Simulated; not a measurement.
# HoIn3, PBE: a self-consistent calculation at fixed positions

Program: an electronic-structure code (development build), plane waves with its own PAW datasets. The cell is a crystal's, with a point defect. It was generated, and needn't be a real material.

## Input

Lengths are in Å, energies in eV and positions fractional. Keys for the starting density, mixing and convergence are left out.

```yaml
crystal:
  lattice:
    - [4.641976, -0.147316, -0.038235]
    - [-0.147316, 4.617164, 0.02103]
    - [-0.038235, 0.02103, 4.695203]
  atoms:
    - { symbol: Ho, position: [0.01208, 0.523487, 0.459219] }
    - { symbol: In, position: [0.520039, 0.953631, 0.51762] }
    - { symbol: In, position: [0.502114, 0.496173, 0.034298] }
    - { symbol: In, position: [0.027672, 0.02618, 0.000639] }
kpoints:
  mp_grid: { grid: [4, 4, 4], shift: [0.0, 0.0, 0.0] }
magnetization:
  spin_polarized: false
scf:
  occupations: { method: fermi_dirac }
  lower_state_search: "off"
hamiltonian:
  pseudopotentials: { kind: paw }
  xc: pbe
basis:
  ecutwfc: 420
```

## Result

- Free energy: -28111.8823 eV per cell, -7027.9706 eV per atom (its zero depends on the PAW datasets)
- Energy extrapolated to zero smearing: -28111.5312 eV per cell
- Valence electrons: 60
- k-points at the start of the run: 36
- Spin: not polarised

Electrons near each atom are the smooth valence density's integral over a sphere (radii in Å: Ho 1.40, In 1.40). The spheres may overlap, only waves up to 11 Å⁻¹ are summed, and the values aren't ionic charges.

| Atom | Electrons |
|---|---|
| Ho 1 | 19.00 |
| In 2 | 11.48 |
| In 3 | 11.49 |
| In 4 | 11.47 |

Long-wave Fourier components of the smooth valence density, as its integral over the cell times exp(-iG·r), in electrons:

| h k l | d, Å | Re | Im |
|---|---|---|---|
| 0 0 1 | 4.695 | -6.57 | -5.45 |
| 1 0 0 | 4.635 | 6.82 | -1.63 |
| 0 1 0 | 4.610 | -7.30 | 3.51 |
| 1 -1 0 | 3.377 | -5.52 | 1.93 |
| 1 0 -1 | 3.325 | -5.37 | 1.58 |
| 0 1 1 | 3.303 | 6.28 | 0.28 |
| 0 1 -1 | 3.276 | 5.79 | -12.1 |
| 1 0 1 | 3.272 | -6.07 | -4.08 |
| 1 1 0 | 3.169 | -6.06 | -0.73 |
| 1 -1 -1 | 2.765 | 33.1 | -3.25 |
| 1 -1 1 | 2.719 | 31.4 | -1.22 |
| 1 1 -1 | 2.633 | 30.0 | -4.54 |
| 1 1 1 | 2.620 | 31.5 | -2.80 |
| 0 0 2 | 2.347 | 26.6 | 1.70 |

This state isn't known to be the ground state.
